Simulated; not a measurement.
# O6NdNbDy2, a composed functional: a self-consistent calculation at fixed positions

Program: an electronic-structure code (development build), plane waves with its own PAW datasets. The cell is a known structure type with other elements put in, then strained and with its atoms displaced. It was generated, and needn't be a real material.

## Input

Lengths are in Å, energies in eV and positions fractional. Keys for the starting density, mixing and convergence are left out.

```yaml
crystal:
  lattice:
    - [2.927608, 2.843259, 4.078483]
    - [2.94168, -2.913002, 4.117874]
    - [2.875138, 2.898852, -4.066908]
  atoms:
    - { symbol: O, position: [0.281639, 0.963611, 0.199112] }
    - { symbol: O, position: [0.235715, 0.532278, 0.813386] }
    - { symbol: O, position: [0.710847, 0.034664, 0.799162] }
    - { symbol: O, position: [0.76549, 0.481216, 0.18964] }
    - { symbol: Nd, position: [0.986705, 0.514262, 0.511766] }
    - { symbol: O, position: [0.268256, 0.554593, 0.270539] }
    - { symbol: O, position: [0.730734, 0.444032, 0.713909] }
    - { symbol: Nb, position: [0.499877, 0.50586, 0.012595] }
    - { symbol: Dy, position: [0.759467, 0.978749, 0.229687] }
    - { symbol: Dy, position: [0.250653, 0.004484, 0.756272] }
kpoints:
  mp_grid: { grid: [4, 5, 4], shift: [0.0, 0.5, 0.5] }
magnetization:
  spin_polarized: false
scf:
  occupations: { method: fermi_dirac }
  lower_state_search: standard
hamiltonian:
  pseudopotentials: { kind: paw }
  xc: { exchange: r2scan, correlation: pbe }
basis:
  ecutwfc: 500
```

## Result

- Free energy: -36553.9061 eV per cell, -3655.3906 eV per atom (its zero depends on the PAW datasets)
- Energy extrapolated to zero smearing: -36553.4401 eV per cell
- Valence electrons: 103
- k-points at the start of the run: 40
- Spin: not polarised

Electrons near each atom are the smooth valence density's integral over a sphere (radii in Å: O 0.95, Nd 1.40, Nb 1.40, Dy 1.40). The spheres may overlap, only waves up to 11 Å⁻¹ are summed, and the values aren't ionic charges.

| Atom | Electrons |
|---|---|
| O 1 | 5.83 |
| O 2 | 5.84 |
| O 3 | 5.84 |
| O 4 | 5.88 |
| Nd 5 | 11.97 |
| O 6 | 5.88 |
| O 7 | 5.82 |
| Nb 8 | 13.16 |
| Dy 9 | 17.76 |
| Dy 10 | 17.76 |

Long-wave Fourier components of the smooth valence density, as its integral over the cell times exp(-iG·r), in electrons:

| h k l | d, Å | Re | Im |
|---|---|---|---|
| 1 1 0 | 4.768 | 3.50 | -0.32 |
| 0 1 -1 | 4.731 | -2.76 | -0.34 |
| 0 0 1 | 4.700 | 7.84 | 0.02 |
| 1 0 0 | 4.670 | -1.35 | 0.71 |
| 0 1 0 | 4.101 | 2.38 | 3.19 |
| 1 0 1 | 4.082 | 2.00 | -0.01 |
| 1 1 -1 | 4.072 | -2.63 | 1.98 |
| 1 2 -1 | 2.919 | -30.5 | 0.07 |
| 1 1 1 | 2.908 | 28.0 | 0.92 |
| 2 1 0 | 2.884 | -29.8 | -0.81 |
| 0 1 -2 | 2.881 | -29.3 | -1.23 |
| 1 -1 1 | 2.878 | 28.6 | -0.69 |
| 1 0 -1 | 2.861 | -28.3 | 0.05 |
| 1 2 0 | 2.492 | -9.09 | -0.16 |

This state isn't known to be the ground state.
